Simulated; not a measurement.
# S2Be2F2, r2SCAN: a self-consistent calculation at fixed positions

Program: an electronic-structure code (development build), plane waves with its own PAW datasets. The cell is a known structure type with other elements put in, at an estimated volume. It was generated, and needn't be a real material.

## Input

Lengths are in Å, energies in eV and positions fractional. Keys for the starting density, mixing and convergence are left out.

```yaml
crystal:
  lattice:
    - [3.508571, 0.0, 0.0]
    - [-1.754286, 3.038517, 0.0]
    - [-1.754286, 1.012839, 7.247072]
  atoms:
    - { symbol: S, position: [0.3911, 0.6089, 0.1733] }
    - { symbol: S, position: [0.6089, 0.3911, 0.8267] }
    - { symbol: Be, position: [0.5, 0.5, 0.5] }
    - { symbol: F, position: [0.1673, 0.8327, 0.5019] }
    - { symbol: F, position: [0.8327, 0.1673, 0.4981] }
    - { symbol: Be, position: [0.0, 0.0, 0.0] }
kpoints:
  mp_grid: { grid: [6, 6, 3], shift: [0.0, 0.0, 0.5] }
magnetization:
  spin_polarized: false
scf:
  occupations: { method: fermi_dirac, width: 0.0762 }
  lower_state_search: "off"
hamiltonian:
  pseudopotentials: { kind: paw }
  xc: r2scan
basis:
  ecutwfc: 500
```

## Result

- Free energy: -3616.6172 eV per cell, -602.7695 eV per atom (its zero depends on the PAW datasets)
- Energy extrapolated to zero smearing: -3616.5596 eV per cell
- Valence electrons: 30
- k-points at the start of the run: 34
- Spin: not polarised

Electrons near each atom are the smooth valence density's integral over a sphere (radii in Å: S 1.32, Be 1.31, F 0.96). The spheres may overlap, only waves up to 11 Å⁻¹ are summed, and the values aren't ionic charges.

| Atom | Electrons |
|---|---|
| S 1 | 5.15 |
| S 2 | 5.15 |
| Be 3 | 1.73 |
| F 4 | 6.71 |
| F 5 | 6.71 |
| Be 6 | 1.69 |

Long-wave Fourier components of the smooth valence density, as its integral over the cell times exp(-iG·r), in electrons:

| h k l | d, Å | Re | Im |
|---|---|---|---|
| 0 0 1 | 7.247 | -8.66 | 0.00 |
| 0 0 2 | 3.623 | 9.39 | 0.00 |
| 0 1 0 | 3.009 | 1.54 | 0.00 |
| 1 0 0 | 3.009 | 1.54 | 0.00 |
| 1 -1 -1 | 3.009 | 1.54 | 0.00 |
| 0 1 1 | 2.926 | -3.77 | 0.00 |
| 1 0 -1 | 2.926 | -3.77 | 0.00 |
| 1 -1 0 | 2.926 | -3.77 | 0.00 |
| 0 1 -1 | 2.652 | -8.18 | 0.00 |
| 1 0 1 | 2.652 | -8.18 | 0.00 |
| 1 -1 -2 | 2.652 | -8.18 | 0.00 |
| 0 1 2 | 2.491 | 8.38 | 0.00 |
| 1 0 -2 | 2.491 | 8.38 | 0.00 |
| 1 -1 1 | 2.491 | 8.38 | 0.00 |

This state isn't known to be the ground state.
